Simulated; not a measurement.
# CaLa2Sb2, PBEsol with spin-orbit coupling: a self-consistent calculation at fixed positions

Program: an electronic-structure code (development build), plane waves with its own PAW datasets. The cell is a known structure type with other elements put in, at an estimated volume, with no exact symmetry. It was generated, and needn't be a real material.

## Input

Lengths are in Å, energies in eV and positions fractional. Keys for the starting density, mixing and convergence are left out.

```yaml
crystal:
  lattice:
    - [4.90830258, 0.05767191, 0.02235742]
    - [-2.40420644, 4.25013567, 0.03917752]
    - [0.03636624, 0.09458137, 8.03108676]
  atoms:
    - { symbol: Ca, position: [0.028367, 0.049529, 0.994242] }
    - { symbol: La, position: [0.351395, 0.642115, 0.611378] }
    - { symbol: La, position: [0.698788, 0.30199, 0.377751] }
    - { symbol: Sb, position: [0.35124, 0.728999, 0.187949] }
    - { symbol: Sb, position: [0.664008, 0.300202, 0.73868] }
kpoints:
  mp_grid: { grid: [4, 4, 3], shift: [0.0, 0.5, 0.0] }
magnetization:
  noncollinear: true
  spin_orbit: true
scf:
  occupations: { method: gaussian, width: 0.1606 }
hamiltonian:
  pseudopotentials: { kind: paw_fr }
  xc: pbesol
basis:
  ecutwfc: 420
```

## Result

- Free energy: -26950.6666 eV per cell, -5390.1333 eV per atom (its zero depends on the PAW datasets)
- Energy extrapolated to zero smearing: -26950.6350 eV per cell
- Valence electrons: 62
- k-points at the start of the run: 24
- Spin: spinor wavefunctions, with every site's spin moment under 0.01 μB

Electrons near each atom are the smooth valence density's integral over a sphere (radii in Å: Ca 1.40, La 1.40, Sb 1.40). The spheres may overlap, only waves up to 11 Å⁻¹ are summed, and the values aren't ionic charges.

| Atom | Electrons |
|---|---|
| Ca 1 | 8.36 |
| La 2 | 8.34 |
| La 3 | 8.35 |
| Sb 4 | 13.27 |
| Sb 5 | 13.40 |

Long-wave Fourier components of the smooth valence density, as its integral over the cell times exp(-iG·r), in electrons:

| h k l | d, Å | Re | Im |
|---|---|---|---|
| 0 0 1 | 8.029 | -0.67 | 0.82 |
| 1 0 0 | 4.300 | -11.5 | 0.28 |
| 0 1 0 | 4.277 | -4.23 | -2.82 |
| 1 -1 0 | 4.214 | -15.1 | 2.50 |
| 0 0 2 | 4.015 | -10.6 | -8.77 |
| 1 0 1 | 3.821 | -2.11 | -5.80 |
| 0 1 1 | 3.812 | 23.4 | 0.35 |
| 1 0 -1 | 3.760 | 18.6 | -5.09 |
| 0 1 -1 | 3.739 | -3.61 | 5.93 |
| 1 -1 -1 | 3.738 | -0.69 | 0.07 |
| 1 -1 1 | 3.725 | 17.2 | 5.05 |
| 1 0 2 | 2.963 | 2.60 | 1.98 |
| 0 1 2 | 2.962 | 20.0 | 3.54 |
| 1 -1 -2 | 2.913 | 6.08 | -0.08 |

This state isn't known to be the ground state.
